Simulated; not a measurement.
# Ga2Y, PBEsol: a self-consistent calculation at fixed positions

Program: an electronic-structure code (development build), plane waves with its own PAW datasets. The cell is strained, with displaced atoms. It was generated, and needn't be a real material.

## Input

Lengths are in Å, energies in eV and positions fractional. Keys for the starting density, mixing and convergence are left out.

```yaml
crystal:
  lattice:
    - [4.189992, -0.011562, 0.008486]
    - [-2.105009, 3.727391, 0.022926]
    - [0.008273, 0.030583, 4.167347]
  atoms:
    - { symbol: Ga, position: [0.324867, 0.629565, 0.565648] }
    - { symbol: Ga, position: [0.669975, 0.325513, 0.547846] }
    - { symbol: "Y", position: [0.985633, 0.023037, 0.927784] }
kpoints:
  mp_grid: { grid: [5, 5, 4], shift: [0.5, 0.5, 0.0] }
magnetization:
  spin_polarized: false
scf:
  occupations: { method: fermi_dirac }
  lower_state_search: "off"
hamiltonian:
  pseudopotentials: { kind: paw }
  xc: pbesol
basis:
  ecutwfc: 420
```

## Result

- Free energy: -11282.8322 eV per cell, -3760.9441 eV per atom (its zero depends on the PAW datasets)
- Energy extrapolated to zero smearing: -11282.8116 eV per cell
- Valence electrons: 37
- k-points at the start of the run: 51
- Spin: not polarised

Electrons near each atom are the smooth valence density's integral over a sphere (radii in Å: Ga 1.40, Y 1.40). The spheres may overlap, only waves up to 11 Å⁻¹ are summed, and the values aren't ionic charges.

| Atom | Electrons |
|---|---|
| Ga 1 | 12.38 |
| Ga 2 | 12.36 |
| Y 3 | 8.92 |

Long-wave Fourier components of the smooth valence density, as its integral over the cell times exp(-iG·r), in electrons:

| h k l | d, Å | Re | Im |
|---|---|---|---|
| 0 0 1 | 4.167 | -13.3 | 10.6 |
| 0 1 0 | 3.721 | -5.17 | -2.60 |
| 1 -1 0 | 3.660 | -2.82 | 2.64 |
| 1 0 0 | 3.643 | -3.06 | 0.42 |
| 0 1 1 | 2.796 | 13.6 | -0.51 |
| 1 0 1 | 2.757 | 12.4 | -0.56 |
| 0 1 -1 | 2.756 | 13.3 | 2.52 |
| 1 -1 -1 | 2.755 | 13.0 | 0.96 |
| 1 -1 1 | 2.745 | 9.66 | -0.26 |
| 1 0 -1 | 2.728 | 11.0 | 0.96 |
| 1 -2 0 | 2.140 | 16.8 | -2.60 |
| 1 1 0 | 2.130 | 17.3 | 2.08 |
| 2 -1 0 | 2.095 | 17.1 | -0.56 |
| 0 0 2 | 2.083 | 12.6 | -6.87 |

This state isn't known to be the ground state.
